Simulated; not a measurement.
# La2Ba2F4Mg2, PBE: a self-consistent calculation at fixed positions

Program: an electronic-structure code (development build), plane waves with its own PAW datasets. The cell is a stack of two films. It was generated, and needn't be a real material.

## Input

Lengths are in Å, energies in eV and positions fractional. Keys for the starting density, mixing and convergence are left out.

```yaml
crystal:
  lattice:
    - [4.520231, -0.025251, 0.069908]
    - [-0.025251, 4.596558, -0.054532]
    - [0.196585, -0.153348, 12.357787]
  atoms:
    - { symbol: La, position: [0.367417, 0.704255, 0.084718] }
    - { symbol: La, position: [0.386891, 0.699054, 0.429105] }
    - { symbol: Ba, position: [0.890665, 0.206586, 0.251438] }
    - { symbol: Ba, position: [0.862437, 0.193741, 0.592464] }
    - { symbol: F, position: [0.649739, 0.785025, 0.795514] }
    - { symbol: F, position: [0.539659, 0.299262, 0.91356] }
    - { symbol: F, position: [0.034825, 0.215026, 0.789834] }
    - { symbol: F, position: [0.146995, 0.702744, 0.910239] }
    - { symbol: Mg, position: [0.333773, 0.5014, 0.787468] }
    - { symbol: Mg, position: [0.826013, 0.989127, 0.912931] }
kpoints:
  mp_grid: { grid: [4, 4, 2], shift: [0.5, 0.5, 0.0] }
magnetization:
  spin_polarized: false
scf:
  occupations: { method: fermi_dirac }
  lower_state_search: "off"
hamiltonian:
  pseudopotentials: { kind: paw }
  xc: pbe
basis:
  ecutwfc: 420
```

## Result

- Free energy: -31487.0888 eV per cell, -3148.7089 eV per atom (its zero depends on the PAW datasets)
- Energy extrapolated to zero smearing: -31486.9618 eV per cell
- Valence electrons: 90
- k-points at the start of the run: 16
- Spin: not polarised

Electrons near each atom are the smooth valence density's integral over a sphere (radii in Å: La 1.40, Ba 1.40, F 0.96, Mg 1.40). The spheres may overlap, only waves up to 11 Å⁻¹ are summed, and the values aren't ionic charges.

| Atom | Electrons |
|---|---|
| La 1 | 8.17 |
| La 2 | 8.19 |
| Ba 3 | 7.41 |
| Ba 4 | 7.39 |
| F 5 | 6.76 |
| F 6 | 6.73 |
| F 7 | 6.76 |
| F 8 | 6.77 |
| Mg 9 | 9.71 |
| Mg 10 | 9.67 |

Long-wave Fourier components of the smooth valence density, as its integral over the cell times exp(-iG·r), in electrons:

| h k l | d, Å | Re | Im |
|---|---|---|---|
| 0 0 1 | 12.351 | 17.7 | 21.2 |
| 0 0 2 | 6.175 | -4.56 | 23.1 |
| 0 1 0 | 4.595 | -1.36 | 2.17 |
| 1 0 0 | 4.518 | -1.33 | -0.58 |
| 0 1 -1 | 4.341 | -1.49 | 6.57 |
| 1 0 1 | 4.287 | -3.24 | 0.04 |
| 0 1 1 | 4.274 | 4.00 | 3.11 |
| 1 0 -1 | 4.201 | -0.10 | -2.02 |
| 0 0 3 | 4.117 | -16.3 | 4.28 |
| 0 1 -2 | 3.730 | 8.56 | 8.68 |
| 1 0 2 | 3.702 | -4.60 | -3.23 |
| 0 1 2 | 3.645 | -0.13 | 8.46 |
| 1 0 -2 | 3.594 | -5.00 | 1.58 |
| 1 -1 0 | 3.239 | 1.28 | 29.3 |

This state isn't known to be the ground state.
